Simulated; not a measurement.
# Ru3B2Ce, a composed functional: a self-consistent calculation at fixed positions

Program: an electronic-structure code (development build), plane waves with its own PAW datasets. The cell is strained, with displaced atoms. It was generated, and needn't be a real material.

## Input

Lengths are in Å, energies in eV and positions fractional. Keys for the starting density, mixing and convergence are left out.

```yaml
crystal:
  lattice:
    - [5.54802916, 0.02338433, 0.02544675]
    - [-2.75376317, 4.78878712, -0.03467729]
    - [0.0137708, -0.01371856, 2.98288513]
  atoms:
    - { symbol: Ru, position: [0.49462393, 0.99604607, 0.51052696] }
    - { symbol: Ru, position: [0.48483347, 0.4989127, 0.50357401] }
    - { symbol: Ru, position: [0.00697885, 0.49391306, 0.51171806] }
    - { symbol: B, position: [0.31709343, 0.65740637, 0.01308013] }
    - { symbol: B, position: [0.67866137, 0.33436751, 0.0010581] }
    - { symbol: Ce, position: [0.99422069, 0.00230018, 0.99719632] }
kpoints:
  mp_grid: { grid: [4, 4, 6], shift: [0.5, 0.0, 0.0] }
magnetization:
  spin_polarized: false
scf:
  occupations: { method: fermi_dirac }
  lower_state_search: "off"
hamiltonian:
  pseudopotentials: { kind: paw }
  xc: { exchange: rpw86, correlation: lda }
basis:
  ecutwfc: 420
```

## Result

- Free energy: -24936.8759 eV per cell, -4156.1460 eV per atom (its zero depends on the PAW datasets)
- Energy extrapolated to zero smearing: -24936.7845 eV per cell
- Valence electrons: 66
- k-points at the start of the run: 48
- Spin: not polarised

Electrons near each atom are the smooth valence density's integral over a sphere (radii in Å: Ru 1.40, B 1.15, Ce 1.40). The spheres may overlap, only waves up to 11 Å⁻¹ are summed, and the values aren't ionic charges.

| Atom | Electrons |
|---|---|
| Ru 1 | 15.52 |
| Ru 2 | 15.52 |
| Ru 3 | 15.66 |
| B 4 | 3.35 |
| B 5 | 3.14 |
| Ce 6 | 9.56 |

Long-wave Fourier components of the smooth valence density, as its integral over the cell times exp(-iG·r), in electrons:

| h k l | d, Å | Re | Im |
|---|---|---|---|
| 1 0 0 | 4.821 | -6.85 | -1.99 |
| 0 1 0 | 4.800 | -7.35 | -0.44 |
| 1 -1 0 | 4.786 | -7.46 | 2.55 |
| 0 0 1 | 2.983 | -21.5 | 1.53 |
| 1 1 0 | 2.782 | -2.70 | 0.62 |
| 2 -1 0 | 2.774 | -2.48 | 0.21 |
| 1 -2 0 | 2.762 | -2.73 | -1.51 |
| 1 -1 1 | 2.546 | 10.3 | -1.99 |
| 0 1 -1 | 2.544 | 10.2 | 0.23 |
| 1 0 1 | 2.540 | 10.5 | 1.50 |
| 1 0 -1 | 2.533 | 10.5 | 1.53 |
| 0 1 1 | 2.523 | 10.3 | -0.03 |
| 1 -1 -1 | 2.517 | 10.1 | -0.29 |
| 2 0 0 | 2.411 | 24.3 | 1.46 |

This state isn't known to be the ground state.
